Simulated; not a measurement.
# La2Co2AlC, PBE: a self-consistent calculation at fixed positions

Program: an electronic-structure code (development build), plane waves with its own PAW datasets. The cell is strained, with displaced atoms. It was generated, and needn't be a real material.

## Input

Lengths are in Å, energies in eV and positions fractional. Keys for the starting density, mixing and convergence are left out.

```yaml
crystal:
  lattice:
    - [-2.093754, 3.202042, 4.634256]
    - [4.121547, -0.069938, 0.016694]
    - [1.991521, 3.227163, -4.698209]
  atoms:
    - { symbol: La, position: [0.190063, 0.714221, 0.808602] }
    - { symbol: La, position: [0.804776, 0.331772, 0.181936] }
    - { symbol: Co, position: [0.315348, 0.009496, 0.278706] }
    - { symbol: Co, position: [0.704085, 0.994303, 0.706698] }
    - { symbol: Al, position: [0.494065, 0.500486, 0.510552] }
    - { symbol: C, position: [0.010618, 0.00647, 0.012781] }
kpoints:
  mp_grid: { grid: [4, 5, 4], shift: [0.0, 0.5, 0.5] }
magnetization:
  spin_polarized: false
scf:
  occupations: { method: fermi_dirac }
  lower_state_search: "off"
hamiltonian:
  pseudopotentials: { kind: paw }
  xc: pbe
basis:
  ecutwfc: 420
```

## Result

- Free energy: -23542.6007 eV per cell, -3923.7668 eV per atom (its zero depends on the PAW datasets)
- Energy extrapolated to zero smearing: -23542.5135 eV per cell
- Valence electrons: 63
- k-points at the start of the run: 40
- Spin: not polarised

Electrons near each atom are the smooth valence density's integral over a sphere (radii in Å: La 1.40, Co 1.39, Al 1.40, C 1.06). The spheres may overlap, only waves up to 11 Å⁻¹ are summed, and the values aren't ionic charges.

| Atom | Electrons |
|---|---|
| La 1 | 8.20 |
| La 2 | 8.20 |
| Co 3 | 16.98 |
| Co 4 | 16.83 |
| Al 5 | 2.24 |
| C 6 | 3.74 |

Long-wave Fourier components of the smooth valence density, as its integral over the cell times exp(-iG·r), in electrons:

| h k l | d, Å | Re | Im |
|---|---|---|---|
| 0 0 1 | 5.345 | 0.64 | -0.28 |
| 1 0 0 | 5.247 | -3.58 | 0.43 |
| 1 0 -1 | 4.674 | 24.4 | -2.83 |
| 0 1 0 | 3.780 | 25.8 | 0.13 |
| 1 -1 -1 | 3.760 | 25.4 | -3.21 |
| 1 -1 0 | 3.521 | -14.5 | -1.27 |
| 0 1 1 | 3.418 | -13.5 | 0.48 |
| 1 0 1 | 3.213 | -9.73 | 0.34 |
| 0 1 -1 | 2.836 | 3.41 | -0.53 |
| 1 0 -2 | 2.826 | -7.21 | 0.81 |
| 2 -1 -1 | 2.789 | -2.26 | 2.32 |
| 2 0 -1 | 2.782 | -15.3 | 1.68 |
| 1 -1 -2 | 2.765 | 3.72 | 1.33 |
| 1 1 0 | 2.753 | -1.77 | -0.20 |

This state isn't known to be the ground state.
